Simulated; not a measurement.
# Ru2Ti2, PBE: a self-consistent calculation at fixed positions

Program: an electronic-structure code (development build), plane waves with its own PAW datasets. The cell is a known structure type with other elements put in, at an estimated volume. It was generated, and needn't be a real material.

## Input

Lengths are in Å, energies in eV and positions fractional. Keys for the starting density, mixing and convergence are left out.

```yaml
crystal:
  lattice:
    - [4.811433, 0.0, 0.0]
    - [0.0, 4.382547, 0.0]
    - [-0.355601, 0.0, 2.98212]
  atoms:
    - { symbol: Ru, position: [0.193, 0.75, 0.0525] }
    - { symbol: Ru, position: [0.807, 0.25, 0.9475] }
    - { symbol: Ti, position: [0.279, 0.25, 0.5274] }
    - { symbol: Ti, position: [0.721, 0.75, 0.4726] }
kpoints:
  mp_grid: { grid: [4, 4, 6], shift: [0.5, 0.5, 0.5] }
magnetization:
  spin_polarized: false
scf:
  occupations: { method: fermi_dirac }
  lower_state_search: "off"
hamiltonian:
  pseudopotentials: { kind: paw }
  xc: pbe
basis:
  ecutwfc: 420
```

## Result

- Free energy: -16758.4438 eV per cell, -4189.6110 eV per atom (its zero depends on the PAW datasets)
- Energy extrapolated to zero smearing: -16758.3881 eV per cell
- Valence electrons: 56
- k-points at the start of the run: 24
- Spin: not polarised

Electrons near each atom are the smooth valence density's integral over a sphere (radii in Å: Ru 1.40, Ti 1.40). The spheres may overlap, only waves up to 11 Å⁻¹ are summed, and the values aren't ionic charges.

| Atom | Electrons |
|---|---|
| Ru 1 | 15.24 |
| Ru 2 | 15.24 |
| Ti 3 | 11.05 |
| Ti 4 | 11.05 |

Long-wave Fourier components of the smooth valence density, as its integral over the cell times exp(-iG·r), in electrons:

| h k l | d, Å | Re | Im |
|---|---|---|---|
| 1 0 0 | 4.778 | 5.64 | 0.00 |
| 1 1 0 | 3.230 | 4.17 | 0.00 |
| 1 -1 0 | 3.230 | -4.17 | 0.00 |
| 0 0 1 | 2.982 | 3.89 | 0.00 |
| 1 0 -1 | 2.676 | 11.1 | 0.00 |
| 0 1 1 | 2.466 | 7.17 | 0.00 |
| 0 1 -1 | 2.466 | -7.17 | 0.00 |
| 1 0 1 | 2.405 | 4.46 | 0.00 |
| 2 0 0 | 2.389 | -22.3 | 0.00 |
| 1 1 -1 | 2.284 | 22.1 | 0.00 |
| 1 -1 -1 | 2.284 | -22.1 | 0.00 |
| 0 2 0 | 2.191 | -23.9 | 0.00 |
| 1 1 1 | 2.108 | 22.1 | 0.00 |
| 1 -1 1 | 2.108 | -22.1 | 0.00 |

This state isn't known to be the ground state.
